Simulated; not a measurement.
# CaVO2, HSE06: a self-consistent calculation at fixed positions

Program: an electronic-structure code (development build), plane waves with its own PAW datasets. The cell is a known structure type with other elements put in, at an estimated volume. It was generated, and needn't be a real material.

## Input

Lengths are in Å, energies in eV and positions fractional. Keys for the starting density, mixing and convergence are left out.

```yaml
crystal:
  lattice:
    - [3.90245805, 0.0, 0.0]
    - [0.0, 3.90245805, 0.0]
    - [0.0, 0.0, 3.36438908]
  atoms:
    - { symbol: Ca, position: [0.5, 0.5, 0.5], spin: 0.0 }
    - { symbol: V, position: [0.0, 0.0, 0.0], spin: 2.0 }
    - { symbol: O, position: [0.5, 0.0, 0.0], spin: 0.0 }
    - { symbol: O, position: [0.0, 0.5, 0.0], spin: 0.0 }
kpoints:
  mp_grid: { grid: [5, 5, 5], shift: [0, 0, 0] }
magnetization:
  spin_polarized: true
scf:
  occupations: { method: fermi_dirac }
hamiltonian:
  pseudopotentials: { kind: paw }
  xc: hse06
basis:
  ecutwfc: 420
```

## Result

- Free energy: -5868.0614 eV per cell, -1467.0153 eV per atom (its zero depends on the PAW datasets)
- Energy extrapolated to zero smearing: -5868.0497 eV per cell
- Valence electrons: 35
- k-points at the start of the run: 18
- Spin: collinear
- Total spin moment of the cell: about 2.2 μB

Electrons near each atom are the smooth valence density's integral over a sphere (radii in Å: Ca 1.40, V 1.40, O 0.95). The spheres may overlap, only waves up to 11 Å⁻¹ are summed, and the values aren't ionic charges. The spin moments are the program's own, from other spheres that don't overlap.

| Atom | Electrons | Spin moment, μB |
|---|---|---|
| Ca 1 | 8.45 | 0.01 |
| V 2 | 12.79 | 1.50 |
| O 3 | 5.78 | 0.03 |
| O 4 | 5.78 | 0.03 |

Long-wave Fourier components of the smooth valence density, as its integral over the cell times exp(-iG·r), in electrons:

| h k l | d, Å | Re | Im |
|---|---|---|---|
| 0 1 0 | 3.902 | 2.96 | 0.00 |
| 1 0 0 | 3.902 | 2.96 | 0.00 |
| 0 0 1 | 3.364 | 12.4 | 0.00 |
| 1 1 0 | 2.760 | 4.46 | 0.00 |
| 1 -1 0 | 2.760 | 4.46 | 0.00 |
| 0 1 1 | 2.548 | 12.1 | 0.00 |
| 0 1 -1 | 2.548 | 12.1 | 0.00 |
| 1 0 1 | 2.548 | 12.1 | 0.00 |
| 1 0 -1 | 2.548 | 12.1 | 0.00 |
| 1 1 1 | 2.134 | -4.41 | 0.00 |
| 1 1 -1 | 2.134 | -4.41 | 0.00 |
| 1 -1 1 | 2.134 | -4.41 | 0.00 |
| 1 -1 -1 | 2.134 | -4.41 | 0.00 |
| 0 2 0 | 1.951 | 15.0 | 0.00 |

This state isn't known to be the ground state. A hybrid can settle in a wrong state on a partly filled d or f shell, so these values are doubtful.
